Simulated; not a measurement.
# Y4N4S4, RPBE: a self-consistent calculation at fixed positions

Program: an electronic-structure code (development build), plane waves with its own PAW datasets. The cell is a known structure type with other elements put in, then strained and with its atoms displaced. It was generated, and needn't be a real material.

## Input

Lengths are in Å, energies in eV and positions fractional. Keys for the starting density, mixing and convergence are left out.

```yaml
crystal:
  lattice:
    - [3.937893, 0.016469, -0.018205]
    - [-1.954684, 3.53248, 0.011503]
    - [-0.074909, 0.011407, 16.17225]
  atoms:
    - { symbol: "Y", position: [0.324396, 0.658881, 0.248944] }
    - { symbol: "Y", position: [0.715912, 0.3734, 0.75812] }
    - { symbol: "N", position: [0.314492, 0.715042, 0.751253] }
    - { symbol: "N", position: [0.665075, 0.316104, 0.257705] }
    - { symbol: S, position: [0.348756, 0.635356, 0.085393] }
    - { symbol: S, position: [0.63023, 0.282696, 0.577295] }
    - { symbol: S, position: [0.336551, 0.656537, 0.417561] }
    - { symbol: S, position: [0.653055, 0.316872, 0.922406] }
    - { symbol: "N", position: [0.000173, 0.000697, 0.248297] }
    - { symbol: "N", position: [0.94709, 0.964487, 0.741029] }
    - { symbol: "Y", position: [0.02813, 0.963621, 0.995675] }
    - { symbol: "Y", position: [0.950286, 0.956557, 0.501573] }
kpoints:
  mp_grid: { grid: [5, 5, 2], shift: [0.0, 0.0, 0.5] }
magnetization:
  spin_polarized: false
scf:
  occupations: { method: fermi_dirac }
  lower_state_search: "off"
hamiltonian:
  pseudopotentials: { kind: paw }
  xc: rpbe
basis:
  ecutwfc: 420
```

## Result

- Free energy: -20590.9025 eV per cell, -1715.9085 eV per atom (its zero depends on the PAW datasets)
- Energy extrapolated to zero smearing: -20590.7476 eV per cell
- Valence electrons: 88
- k-points at the start of the run: 25
- Spin: not polarised

Electrons near each atom are the smooth valence density's integral over a sphere (radii in Å: Y 1.40, N 1.02, S 1.32). The spheres may overlap, only waves up to 11 Å⁻¹ are summed, and the values aren't ionic charges.

| Atom | Electrons |
|---|---|
| Y 1 | 9.15 |
| Y 2 | 9.28 |
| N 3 | 4.56 |
| N 4 | 4.49 |
| S 5 | 5.46 |
| S 6 | 5.47 |
| S 7 | 5.46 |
| S 8 | 5.58 |
| N 9 | 4.50 |
| N 10 | 4.54 |
| Y 11 | 8.97 |
| Y 12 | 9.00 |

Long-wave Fourier components of the smooth valence density, as its integral over the cell times exp(-iG·r), in electrons:

| h k l | d, Å | Re | Im |
|---|---|---|---|
| 0 0 1 | 16.172 | 0.12 | -0.04 |
| 0 0 2 | 8.086 | -7.49 | 0.96 |
| 0 0 3 | 5.391 | -0.61 | 0.90 |
| 0 0 4 | 4.043 | 36.6 | -0.46 |
| 0 1 0 | 3.541 | 3.03 | 3.85 |
| 0 1 1 | 3.460 | 5.95 | 0.52 |
| 0 1 -1 | 3.458 | -8.32 | -1.28 |
| 1 0 0 | 3.454 | 3.69 | 1.96 |
| 1 -1 0 | 3.429 | 1.49 | -1.73 |
| 1 0 -1 | 3.382 | 11.0 | -4.25 |
| 1 0 1 | 3.372 | -10.6 | -0.68 |
| 1 -1 -1 | 3.361 | -10.1 | -1.06 |
| 1 -1 1 | 3.349 | 10.0 | -4.16 |
| 0 1 2 | 3.245 | 10.9 | -0.80 |

This state isn't known to be the ground state.
